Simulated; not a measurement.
# O10RbNb3Sr2, PBE: a self-consistent calculation at fixed positions

Program: an electronic-structure code (development build), plane waves with its own PAW datasets. The cell is strained, with displaced atoms. It was generated, and needn't be a real material.

## Input

Lengths are in Å, energies in eV and positions fractional. Keys for the starting density, mixing and convergence are left out.

```yaml
crystal:
  lattice:
    - [3.74299679, -0.01931664, -0.01149384]
    - [-0.01931664, 3.86574029, -0.00941536]
    - [-0.04507045, -0.03692019, 15.36389223]
  atoms:
    - { symbol: O, position: [0.00329179, 0.49529667, 0.26578201] }
    - { symbol: O, position: [0.50236829, 0.99788718, 0.26548752] }
    - { symbol: O, position: [0.99366264, 0.50410808, 0.73795204] }
    - { symbol: O, position: [0.50030708, 0.00391595, 0.73845221] }
    - { symbol: O, position: [0.98856582, 0.98656851, 0.39682923] }
    - { symbol: O, position: [0.98892027, 0.00243641, 0.5998734] }
    - { symbol: Rb, position: [0.49273205, 0.50148652, 0.49659302] }
    - { symbol: O, position: [0.00590796, 0.50568423, 0.00065956] }
    - { symbol: O, position: [0.4944172, 0.01450161, 0.99842089] }
    - { symbol: Nb, position: [0.99745723, 0.99776348, 0.00343852], spin: 1.0 }
    - { symbol: Nb, position: [0.99361503, 0.98888283, 0.284763], spin: 1.0 }
    - { symbol: Nb, position: [0.98761623, 0.99450887, 0.7126739], spin: 1.0 }
    - { symbol: Sr, position: [0.51351965, 0.49863219, 0.14363489] }
    - { symbol: Sr, position: [0.50207156, 0.49383741, 0.85578376] }
    - { symbol: O, position: [0.00144061, 0.00511596, 0.12849131] }
    - { symbol: O, position: [0.00551289, 0.01326556, 0.87091534] }
kpoints:
  mp_grid: { grid: [5, 5, 2], shift: [0.5, 0.5, 0.5] }
magnetization:
  spin_polarized: true
scf:
  occupations: { method: fermi_dirac, width: 0.0266 }
hamiltonian:
  pseudopotentials: { kind: paw }
  xc: pbe
basis:
  ecutwfc: 420
```

## Result

- Free energy: -29705.4843 eV per cell, -1856.5928 eV per atom (its zero depends on the PAW datasets)
- Energy extrapolated to zero smearing: -29705.4843 eV per cell
- Valence electrons: 128
- k-points at the start of the run: 25
- Spin: collinear, with every site's spin moment under 0.01 μB

Electrons near each atom are the smooth valence density's integral over a sphere (radii in Å: O 0.95, Rb 1.40, Nb 1.40, Sr 1.40). The spheres may overlap, only waves up to 11 Å⁻¹ are summed, and the values aren't ionic charges.

| Atom | Electrons |
|---|---|
| O 1 | 5.83 |
| O 2 | 5.89 |
| O 3 | 5.82 |
| O 4 | 5.87 |
| O 5 | 5.78 |
| O 6 | 5.77 |
| Rb 7 | 7.45 |
| O 8 | 5.85 |
| O 9 | 5.91 |
| Nb 10 | 12.69 |
| Nb 11 | 12.86 |
| Nb 12 | 12.69 |
| Sr 13 | 8.09 |
| Sr 14 | 8.09 |
| O 15 | 5.76 |
| O 16 | 5.70 |

Long-wave Fourier components of the smooth valence density, as its integral over the cell times exp(-iG·r), in electrons:

| h k l | d, Å | Re | Im |
|---|---|---|---|
| 0 0 1 | 15.364 | 18.6 | -0.48 |
| 0 0 2 | 7.682 | -13.9 | 0.24 |
| 0 0 3 | 5.121 | 14.4 | -0.83 |
| 0 1 0 | 3.866 | 28.1 | 0.16 |
| 0 0 4 | 3.841 | 23.9 | -1.28 |
| 0 1 -1 | 3.753 | 0.58 | -1.16 |
| 0 1 1 | 3.744 | 2.25 | -1.34 |
| 1 0 0 | 3.743 | 27.8 | 1.75 |
| 1 0 -1 | 3.642 | 1.49 | -0.32 |
| 1 0 1 | 3.631 | 1.28 | -0.89 |
| 0 1 -2 | 3.460 | -5.86 | -0.02 |
| 0 1 2 | 3.446 | -6.11 | -1.16 |
| 1 0 -2 | 3.373 | -6.48 | -0.50 |
| 1 0 2 | 3.357 | -5.12 | -2.17 |

This state isn't known to be the ground state.
